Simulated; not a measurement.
# Si2Cd2P4, PBE: a self-consistent calculation at fixed positions

Program: an electronic-structure code (development build), plane waves with its own PAW datasets. The cell is a known structure type with other elements put in, at an estimated volume. It was generated, and needn't be a real material.

## Input

Lengths are in Å, energies in eV and positions fractional. Keys for the starting density, mixing and convergence are left out.

```yaml
crystal:
  lattice:
    - [0.0, 5.747743, 0.0]
    - [5.747743, 0.0, 0.0]
    - [2.873871, 2.873871, -5.391639]
  atoms:
    - { symbol: Si, position: [0.5, 0.5, 0.0] }
    - { symbol: Si, position: [0.25, 0.75, 0.5] }
    - { symbol: Cd, position: [0.0, 0.0, 0.0] }
    - { symbol: Cd, position: [0.75, 0.25, 0.5] }
    - { symbol: P, position: [0.375, 0.4089, 0.75] }
    - { symbol: P, position: [0.5911, 0.125, 0.25] }
    - { symbol: P, position: [0.875, 0.8411, 0.75] }
    - { symbol: P, position: [0.1589, 0.625, 0.25] }
kpoints:
  mp_grid: { grid: [4, 4, 4], shift: [0.0, 0.0, 0.5] }
magnetization:
  spin_polarized: false
scf:
  occupations: { method: fermi_dirac }
  lower_state_search: "off"
hamiltonian:
  pseudopotentials: { kind: paw }
  xc: pbe
basis:
  ecutwfc: 420
```

## Result

- Free energy: -20804.9195 eV per cell, -2600.6149 eV per atom (its zero depends on the PAW datasets)
- Energy extrapolated to zero smearing: -20804.9194 eV per cell
- Valence electrons: 68
- k-points at the start of the run: 11
- Spin: not polarised

Electrons near each atom are the smooth valence density's integral over a sphere (radii in Å: Si 1.40, Cd 1.40, P 1.39). The spheres may overlap, only waves up to 11 Å⁻¹ are summed, and the values aren't ionic charges.

| Atom | Electrons |
|---|---|
| Si 1 | 3.45 |
| Si 2 | 3.45 |
| Cd 3 | 18.85 |
| Cd 4 | 18.85 |
| P 5 | 4.63 |
| P 6 | 4.63 |
| P 7 | 4.63 |
| P 8 | 4.63 |

Long-wave Fourier components of the smooth valence density, as its integral over the cell times exp(-iG·r), in electrons:

| h k l | d, Å | Re | Im |
|---|---|---|---|
| 0 1 0 | 5.072 | 13.6 | -13.6 |
| 0 1 1 | 5.072 | 13.6 | 13.6 |
| 1 0 0 | 5.072 | 13.6 | 13.6 |
| 1 0 1 | 5.072 | 13.6 | -13.6 |
| 1 1 0 | 3.245 | 30.7 | 8.28 |
| 1 -1 1 | 3.245 | 30.7 | 8.28 |
| 1 -1 -1 | 3.245 | 30.7 | -8.28 |
| 1 1 2 | 3.245 | 30.7 | -8.28 |
| 0 1 2 | 3.048 | 13.2 | -13.2 |
| 0 1 -1 | 3.048 | 13.2 | 13.2 |
| 1 0 2 | 3.048 | 13.2 | 13.2 |
| 1 0 -1 | 3.048 | 13.2 | -13.2 |
| 0 2 1 | 2.874 | 21.7 | 0.00 |
| 2 0 1 | 2.874 | 21.7 | 0.00 |

This state isn't known to be the ground state.
